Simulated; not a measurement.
# CTmSi2O7, a composed functional: a self-consistent calculation at fixed positions

Program: an electronic-structure code (development build), plane waves with its own PAW datasets. The cell is a crystal's, with a point defect. It was generated, and needn't be a real material.

## Input

Lengths are in Å, energies in eV and positions fractional. Keys for the starting density, mixing and convergence are left out.

```yaml
crystal:
  lattice:
    - [3.115907, 4.185116, 0.005903]
    - [3.128458, -4.194727, 0.042177]
    - [0.844906, 0.017364, -4.261005]
  atoms:
    - { symbol: C, position: [0.72309, 0.339326, 0.481011] }
    - { symbol: Tm, position: [0.320004, 0.691681, 0.501878] }
    - { symbol: Si, position: [0.230313, 0.216979, 0.140127] }
    - { symbol: Si, position: [0.793102, 0.781582, 0.920766] }
    - { symbol: O, position: [0.379015, 0.384249, 0.754196] }
    - { symbol: O, position: [0.606814, 0.633741, 0.20917] }
    - { symbol: O, position: [0.00949, 0.011233, 0.043787] }
    - { symbol: O, position: [0.394414, 0.06055, 0.296926] }
    - { symbol: O, position: [0.905243, 0.632598, 0.721025] }
    - { symbol: O, position: [0.616774, 0.935281, 0.717824] }
    - { symbol: O, position: [0.101936, 0.402839, 0.311998] }
kpoints:
  mp_grid: { grid: [4, 4, 4], shift: [0.5, 0.5, 0.5] }
magnetization:
  spin_polarized: false
scf:
  occupations: { method: fermi_dirac, width: 0.1396 }
  lower_state_search: standard
hamiltonian:
  pseudopotentials: { kind: paw }
  xc: { exchange: r2scan, correlation: pbesol }
basis:
  ecutwfc: 500
```

## Result

- Free energy: -18454.7057 eV per cell, -1677.7005 eV per atom (its zero depends on the PAW datasets)
- Energy extrapolated to zero smearing: -18454.4935 eV per cell
- Valence electrons: 77
- k-points at the start of the run: 32
- Spin: not polarised

Electrons near each atom are the smooth valence density's integral over a sphere (radii in Å: C 1.06, Tm 1.40, Si 1.40, O 0.95). The spheres may overlap, only waves up to 11 Å⁻¹ are summed, and the values aren't ionic charges.

| Atom | Electrons |
|---|---|
| C 1 | 2.82 |
| Tm 2 | 21.98 |
| Si 3 | 8.55 |
| Si 4 | 9.34 |
| O 5 | 5.80 |
| O 6 | 6.06 |
| O 7 | 6.19 |
| O 8 | 6.01 |
| O 9 | 6.06 |
| O 10 | 5.82 |
| O 11 | 6.00 |

Long-wave Fourier components of the smooth valence density, as its integral over the cell times exp(-iG·r), in electrons:

| h k l | d, Å | Re | Im |
|---|---|---|---|
| 0 1 0 | 4.961 | -7.83 | 16.6 |
| 1 0 0 | 4.939 | -10.1 | -15.1 |
| 0 0 1 | 4.267 | -17.2 | -1.46 |
| 1 -1 0 | 4.190 | -2.49 | 12.2 |
| 1 0 1 | 3.511 | 4.87 | 14.1 |
| 0 1 1 | 3.497 | 6.20 | -13.9 |
| 1 1 0 | 3.067 | 3.08 | -1.05 |
| 0 1 -1 | 3.024 | 14.9 | -10.5 |
| 1 0 -1 | 3.006 | 16.0 | 14.3 |
| 1 -1 1 | 3.003 | 21.9 | -10.6 |
| 1 -1 -1 | 2.977 | 19.9 | -10.1 |
| 1 1 1 | 2.746 | -21.1 | -1.03 |
| 1 -2 0 | 2.546 | 9.06 | 3.58 |
| 2 -1 0 | 2.538 | 13.8 | 2.79 |

This state isn't known to be the ground state.
